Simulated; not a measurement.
# Er4MnGe4Ni2, PBE: a self-consistent calculation at fixed positions

Program: an electronic-structure code (development build), plane waves with its own PAW datasets. The cell is a known structure type with other elements put in, then strained and with its atoms displaced. It was generated, and needn't be a real material.

## Input

Lengths are in Å, energies in eV and positions fractional. Keys for the starting density, mixing and convergence are left out.

```yaml
crystal:
  lattice:
    - [-0.017147, 4.211696, 0.01852]
    - [7.654061, -2.137196, -0.090841]
    - [2.274163, -0.038252, -6.480134]
  atoms:
    - { symbol: Er, position: [0.415562, 0.817787, 0.366422] }
    - { symbol: Er, position: [0.581744, 0.192967, 0.580478] }
    - { symbol: Er, position: [0.366072, 0.697959, 0.959553] }
    - { symbol: Er, position: [0.674061, 0.303678, 0.040779] }
    - { symbol: Mn, position: [0.021492, 0.010971, 0.996395] }
    - { symbol: Ge, position: [0.175353, 0.414285, 0.746228] }
    - { symbol: Ge, position: [0.781218, 0.604403, 0.242602] }
    - { symbol: Ge, position: [0.04571, 0.119165, 0.295089] }
    - { symbol: Ge, position: [0.007002, 0.881058, 0.632529] }
    - { symbol: Ni, position: [0.24414, 0.439338, 0.359109] }
    - { symbol: Ni, position: [0.785433, 0.556222, 0.648783] }
kpoints:
  mp_grid: { grid: [5, 3, 3], shift: [0.0, 0.5, 0.5] }
magnetization:
  spin_polarized: false
scf:
  occupations: { method: fermi_dirac }
  lower_state_search: "off"
hamiltonian:
  pseudopotentials: { kind: paw }
  xc: pbe
basis:
  ecutwfc: 420
```

## Result

- Free energy: -81106.7548 eV per cell, -7373.3413 eV per atom (its zero depends on the PAW datasets)
- Energy extrapolated to zero smearing: -81105.6197 eV per cell
- Valence electrons: 195
- k-points at the start of the run: 23
- Spin: not polarised

Electrons near each atom are the smooth valence density's integral over a sphere (radii in Å: Er 1.40, Mn 1.40, Ge 1.40, Ni 1.38). The spheres may overlap, only waves up to 11 Å⁻¹ are summed, and the values aren't ionic charges.

| Atom | Electrons |
|---|---|
| Er 1 | 20.10 |
| Er 2 | 20.05 |
| Er 3 | 20.09 |
| Er 4 | 20.18 |
| Mn 5 | 14.17 |
| Ge 6 | 13.23 |
| Ge 7 | 13.22 |
| Ge 8 | 13.26 |
| Ge 9 | 13.13 |
| Ni 10 | 17.78 |
| Ni 11 | 17.83 |

Long-wave Fourier components of the smooth valence density, as its integral over the cell times exp(-iG·r), in electrons:

| h k l | d, Å | Re | Im |
|---|---|---|---|
| 0 1 0 | 7.187 | -18.0 | -0.60 |
| 0 0 1 | 6.455 | -11.0 | -7.16 |
| 0 1 1 | 5.908 | 2.91 | -4.91 |
| 0 1 -1 | 4.150 | -1.37 | 5.93 |
| 1 -1 0 | 4.047 | -4.25 | -2.11 |
| 1 0 0 | 4.036 | -3.67 | -2.48 |
| 0 2 1 | 3.726 | -12.8 | -0.66 |
| 1 -1 -1 | 3.602 | -17.1 | 12.4 |
| 0 2 0 | 3.594 | -5.63 | -0.09 |
| 1 0 1 | 3.565 | -5.66 | 7.88 |
| 0 1 2 | 3.411 | 1.18 | -6.33 |
| 1 0 -1 | 3.296 | 11.5 | -3.94 |
| 1 -1 1 | 3.278 | 18.2 | 2.12 |
| 0 0 2 | 3.228 | 7.19 | -3.11 |

This state isn't known to be the ground state.
